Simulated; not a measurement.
# Mn2O6Pb2, r2SCAN +U: a self-consistent calculation at fixed positions

Program: an electronic-structure code (development build), plane waves with its own PAW datasets. The cell is a known structure type with other elements put in, at an estimated volume. It was generated, and needn't be a real material.

## Input

Lengths are in Å, energies in eV and positions fractional. Keys for the starting density, mixing and convergence are left out.

```yaml
crystal:
  lattice:
    - [3.80893075, 0.0, 0.0]
    - [0.0, 3.80893075, 0.0]
    - [0.0, 0.0, 7.6178615]
  atoms:
    - { symbol: Mn, position: [0.0, 0.0, 0.0], spin: 3.0 }
    - { symbol: Mn, position: [0.0, 0.0, 0.5], spin: 3.0 }
    - { symbol: O, position: [0.5, 0.0, 0.0] }
    - { symbol: O, position: [0.5, 0.0, 0.5] }
    - { symbol: O, position: [0.0, 0.5, 0.0] }
    - { symbol: O, position: [0.0, 0.5, 0.5] }
    - { symbol: O, position: [0.0, 0.0, 0.25] }
    - { symbol: O, position: [0.0, 0.0, 0.75] }
    - { symbol: Pb, position: [0.5, 0.5, 0.25] }
    - { symbol: Pb, position: [0.5, 0.5, 0.75] }
kpoints:
  mp_grid: { grid: [5, 5, 3], shift: [0.0, 0.0, 0.0] }
magnetization:
  spin_polarized: true
scf:
  occupations: { method: fermi_dirac }
hamiltonian:
  pseudopotentials: { kind: paw }
  xc: r2scan
  hubbard:
    projectors: all-electron-ortho-atomic
    sites: [{ species: Mn, l: d, u_eff: 2.19 }]
basis:
  ecutwfc: 500
```

## Result

- Free energy: -35058.9864 eV per cell, -3505.8986 eV per atom (its zero depends on the PAW datasets)
- Energy extrapolated to zero smearing: -35058.9430 eV per cell
- Valence electrons: 94
- k-points at the start of the run: 12
- Spin: collinear
- Total spin moment of the cell: about 6.0 μB

Electrons near each atom are the smooth valence density's integral over a sphere (radii in Å: Mn 1.40, O 0.95, Pb 1.40). The spheres may overlap, only waves up to 11 Å⁻¹ are summed, and the values aren't ionic charges. The spin moments are the program's own, from other spheres that don't overlap.

| Atom | Electrons | Spin moment, μB |
|---|---|---|
| Mn 1 | 15.70 | 2.89 |
| Mn 2 | 15.70 | 2.89 |
| O 3 | 5.74 | -0.08 |
| O 4 | 5.74 | -0.08 |
| O 5 | 5.74 | -0.08 |
| O 6 | 5.74 | -0.08 |
| O 7 | 5.74 | -0.08 |
| O 8 | 5.74 | -0.08 |
| Pb 9 | 11.80 | -0.04 |
| Pb 10 | 11.80 | -0.04 |

Long-wave Fourier components of the smooth valence density, as its integral over the cell times exp(-iG·r), in electrons:

| h k l | d, Å | Re | Im |
|---|---|---|---|
| 0 0 2 | 3.809 | 14.8 | 0.00 |
| 0 1 0 | 3.809 | 14.8 | 0.00 |
| 1 0 0 | 3.809 | 14.8 | 0.00 |
| 0 1 2 | 2.693 | 23.9 | 0.00 |
| 0 1 -2 | 2.693 | 23.9 | 0.00 |
| 1 0 2 | 2.693 | 23.9 | 0.00 |
| 1 0 -2 | 2.693 | 23.9 | 0.00 |
| 1 1 0 | 2.693 | 23.8 | 0.00 |
| 1 -1 0 | 2.693 | 23.8 | 0.00 |
| 1 1 2 | 2.199 | -14.4 | 0.00 |
| 1 1 -2 | 2.199 | -14.4 | 0.00 |
| 1 -1 2 | 2.199 | -14.4 | 0.00 |
| 1 -1 -2 | 2.199 | -14.4 | 0.00 |
| 0 0 4 | 1.905 | 39.0 | 0.00 |

This state isn't known to be the ground state.
